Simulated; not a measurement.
# Rb2O2V, r2SCAN with spin-orbit coupling: a self-consistent calculation at fixed positions

Program: an electronic-structure code (development build), plane waves with its own PAW datasets. The cell is a known structure type with other elements put in, at an estimated volume. It was generated, and needn't be a real material.

## Input

Lengths are in Å, energies in eV and positions fractional. Keys for the starting density, mixing and convergence are left out.

```yaml
crystal:
  lattice:
    - [0.0, 4.253032, 0.0]
    - [4.253032, 0.0, 0.0]
    - [2.126516, 2.126516, -6.710317]
  atoms:
    - { symbol: Rb, position: [0.3451, 0.3451, 0.3098] }
    - { symbol: Rb, position: [0.6549, 0.6549, 0.6902] }
    - { symbol: O, position: [0.1273, 0.1273, 0.7454] }
    - { symbol: O, position: [0.8727, 0.8727, 0.2546] }
    - { symbol: V, position: [0.0, 0.0, 0.0], spin: 2, spin_axis: [0.28919, 0.28919, -0.91255] }
kpoints:
  mp_grid: { grid: [5, 5, 3], shift: [0.0, 0.0, 0.5] }
magnetization:
  noncollinear: true
  spin_orbit: true
scf:
  occupations: { method: gaussian, width: 0.0819 }
hamiltonian:
  pseudopotentials: { kind: paw_fr }
  xc: r2scan
basis:
  ecutwfc: 500
```

## Result

- Free energy: -10603.4606 eV per cell, -2120.6921 eV per atom (its zero depends on the PAW datasets)
- Energy extrapolated to zero smearing: -10603.4590 eV per cell
- Valence electrons: 43
- k-points at the start of the run: 24
- Spin: spinor wavefunctions
- Total spin moment of the cell: about (0.8, 0.8, -2.7) μB

Electrons near each atom are the smooth valence density's integral over a sphere (radii in Å: Rb 1.40, O 0.95, V 1.40). The spheres may overlap, only waves up to 11 Å⁻¹ are summed, and the values aren't ionic charges. The spin moments are the program's own, under a smooth weight round each atom that overlaps its neighbours', so an atom can show some of a neighbour's spin and they needn't add up to the total.

| Atom | Electrons | Spin moment (x, y, z), μB |
|---|---|---|
| Rb 1 | 7.47 | 0.01, 0.01, -0.02 |
| Rb 2 | 7.47 | 0.01, 0.01, -0.02 |
| O 3 | 5.72 | 0.03, 0.03, -0.08 |
| O 4 | 5.72 | 0.03, 0.03, -0.08 |
| V 5 | 13.38 | 0.56, 0.56, -1.76 |

Long-wave Fourier components of the smooth valence density, as its integral over the cell times exp(-iG·r), in electrons:

| h k l | d, Å | Re | Im |
|---|---|---|---|
| 0 0 1 | 6.710 | 5.87 | 0.00 |
| 0 1 0 | 4.054 | 10.9 | 0.00 |
| 0 1 1 | 4.054 | 10.9 | 0.00 |
| 1 0 0 | 4.054 | 10.9 | 0.00 |
| 1 0 1 | 4.054 | 10.9 | 0.00 |
| 0 0 2 | 3.355 | -7.90 | 0.00 |
| 0 1 2 | 3.082 | 10.0 | 0.00 |
| 0 1 -1 | 3.082 | 10.0 | 0.00 |
| 1 0 2 | 3.082 | 10.0 | 0.00 |
| 1 0 -1 | 3.082 | 10.0 | 0.00 |
| 1 1 1 | 3.007 | 25.9 | 0.00 |
| 1 -1 0 | 3.007 | 25.9 | 0.00 |
| 1 1 0 | 2.744 | 4.73 | 0.00 |
| 1 1 2 | 2.744 | 4.73 | 0.00 |

This state isn't known to be the ground state.
